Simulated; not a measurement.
# CePt2Si2, PBE: a self-consistent calculation at fixed positions

Program: an electronic-structure code (development build), plane waves with its own PAW datasets. The cell is a known structure type with other elements put in, at an estimated volume. It was generated, and needn't be a real material.

## Input

Lengths are in Å, energies in eV and positions fractional. Keys for the starting density, mixing and convergence are left out.

```yaml
crystal:
  lattice:
    - [0.0, 4.136017, 0.0]
    - [4.136017, 0.0, 0.0]
    - [2.068008, 2.068008, -5.144273]
  atoms:
    - { symbol: Ce, position: [0.0, 0.0, 0.0] }
    - { symbol: Pt, position: [0.75, 0.25, 0.5] }
    - { symbol: Pt, position: [0.25, 0.75, 0.5] }
    - { symbol: Si, position: [0.3758, 0.3758, 0.2484] }
    - { symbol: Si, position: [0.6242, 0.6242, 0.7516] }
kpoints:
  mp_grid: { grid: [5, 5, 4], shift: [0.5, 0.5, 0.5] }
magnetization:
  spin_polarized: false
scf:
  occupations: { method: gaussian, width: 0.2428 }
  lower_state_search: "off"
hamiltonian:
  pseudopotentials: { kind: paw }
  xc: pbe
basis:
  ecutwfc: 420
```

## Result

- Free energy: -32898.1678 eV per cell, -6579.6336 eV per atom (its zero depends on the PAW datasets)
- Energy extrapolated to zero smearing: -32898.0638 eV per cell
- Valence electrons: 56
- k-points at the start of the run: 30
- Spin: not polarised

Electrons near each atom are the smooth valence density's integral over a sphere (radii in Å: Ce 1.40, Pt 1.40, Si 1.40). The spheres may overlap, only waves up to 11 Å⁻¹ are summed, and the values aren't ionic charges.

| Atom | Electrons |
|---|---|
| Ce 1 | 9.32 |
| Pt 2 | 17.26 |
| Pt 3 | 17.26 |
| Si 4 | 3.81 |
| Si 5 | 3.81 |

Long-wave Fourier components of the smooth valence density, as its integral over the cell times exp(-iG·r), in electrons:

| h k l | d, Å | Re | Im |
|---|---|---|---|
| 0 0 1 | 5.144 | -21.5 | 0.00 |
| 0 1 0 | 3.837 | 3.82 | 0.00 |
| 0 1 1 | 3.837 | 3.82 | 0.00 |
| 1 0 0 | 3.837 | 3.82 | 0.00 |
| 1 0 1 | 3.837 | 3.82 | 0.00 |
| 1 1 1 | 2.925 | -15.0 | 0.00 |
| 1 -1 0 | 2.925 | -15.0 | 0.00 |
| 0 1 2 | 2.640 | 4.47 | 0.00 |
| 0 1 -1 | 2.640 | 4.47 | 0.00 |
| 1 0 -1 | 2.640 | 4.47 | 0.00 |
| 1 0 2 | 2.640 | 4.47 | 0.00 |
| 0 0 2 | 2.572 | 20.4 | 0.00 |
| 1 1 0 | 2.542 | 21.4 | 0.00 |
| 1 1 2 | 2.542 | 21.4 | 0.00 |

This state isn't known to be the ground state.
